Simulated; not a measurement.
# CsHgN3O6, r2SCAN: a self-consistent calculation at fixed positions

Program: an electronic-structure code (development build), plane waves with its own PAW datasets. The cell is a crystal's, with a point defect. It was generated, and needn't be a real material.

## Input

Lengths are in Å, energies in eV and positions fractional. Keys for the starting density, mixing and convergence are left out.

```yaml
crystal:
  lattice:
    - [5.6094, -0.156384, -0.04684]
    - [-0.156384, 5.476909, -0.026705]
    - [-0.04684, -0.026705, 5.403653]
  atoms:
    - { symbol: Cs, position: [0.99787, 0.002079, 0.001124] }
    - { symbol: Hg, position: [0.507587, 0.49607, 0.501595] }
    - { symbol: "N", position: [0.004519, 0.498369, 0.493107] }
    - { symbol: "N", position: [0.501405, 0.003688, 0.49975] }
    - { symbol: O, position: [0.505578, 0.503643, 0.997766] }
    - { symbol: O, position: [0.996473, 0.237912, 0.49175] }
    - { symbol: O, position: [0.00432, 0.75339, 0.498665] }
    - { symbol: "N", position: [0.49698, 0.000949, 0.234864] }
    - { symbol: O, position: [0.496918, 0.994958, 0.757504] }
    - { symbol: O, position: [0.233099, 0.502444, 0.00057] }
    - { symbol: O, position: [0.763314, 0.509035, 0.006079] }
kpoints:
  mp_grid: { grid: [3, 4, 4], shift: [0.5, 0.5, 0.0] }
magnetization:
  spin_polarized: false
scf:
  occupations: { method: fermi_dirac }
  lower_state_search: "off"
hamiltonian:
  pseudopotentials: { kind: paw }
  xc: r2scan
basis:
  ecutwfc: 500
```

## Result

- Free energy: -24053.0961 eV per cell, -2186.6451 eV per atom (its zero depends on the PAW datasets)
- Energy extrapolated to zero smearing: -24052.8774 eV per cell
- Valence electrons: 80
- k-points at the start of the run: 24
- Spin: not polarised

Electrons near each atom are the smooth valence density's integral over a sphere (radii in Å: Cs 1.40, Hg 1.40, N 1.02, O 0.95). The spheres may overlap, only waves up to 11 Å⁻¹ are summed, and the values aren't ionic charges.

| Atom | Electrons |
|---|---|
| Cs 1 | 6.71 |
| Hg 2 | 18.46 |
| N 3 | 4.96 |
| N 4 | 5.00 |
| O 5 | 5.62 |
| O 6 | 5.53 |
| O 7 | 5.56 |
| N 8 | 4.59 |
| O 9 | 5.57 |
| O 10 | 5.41 |
| O 11 | 5.50 |

Long-wave Fourier components of the smooth valence density, as the integral over the cell of the density times exp(-iG·r), in electrons:

| h k l | d, Å | Re | Im |
|---|---|---|---|
| 1 0 0 | 5.602 | -14.1 | 0.77 |
| 0 1 0 | 5.470 | -17.0 | 0.02 |
| 0 0 1 | 5.403 | -13.1 | 0.54 |
| 1 -1 0 | 4.029 | 7.95 | -0.98 |
| 1 0 -1 | 3.923 | 5.06 | 1.44 |
| 0 1 -1 | 3.864 | 5.14 | -0.29 |
| 1 0 1 | 3.855 | 5.30 | -2.24 |
| 0 1 1 | 3.824 | 4.30 | 2.07 |
| 1 1 0 | 3.808 | 7.67 | -0.63 |
| 1 -1 -1 | 3.237 | -0.28 | 1.65 |
| 1 -1 1 | 3.223 | -0.47 | 0.13 |
| 1 1 -1 | 3.141 | -1.16 | 0.64 |
| 1 1 1 | 3.085 | -1.50 | -0.85 |
| 2 0 0 | 2.801 | 31.0 | -1.50 |

This state isn't known to be the ground state.
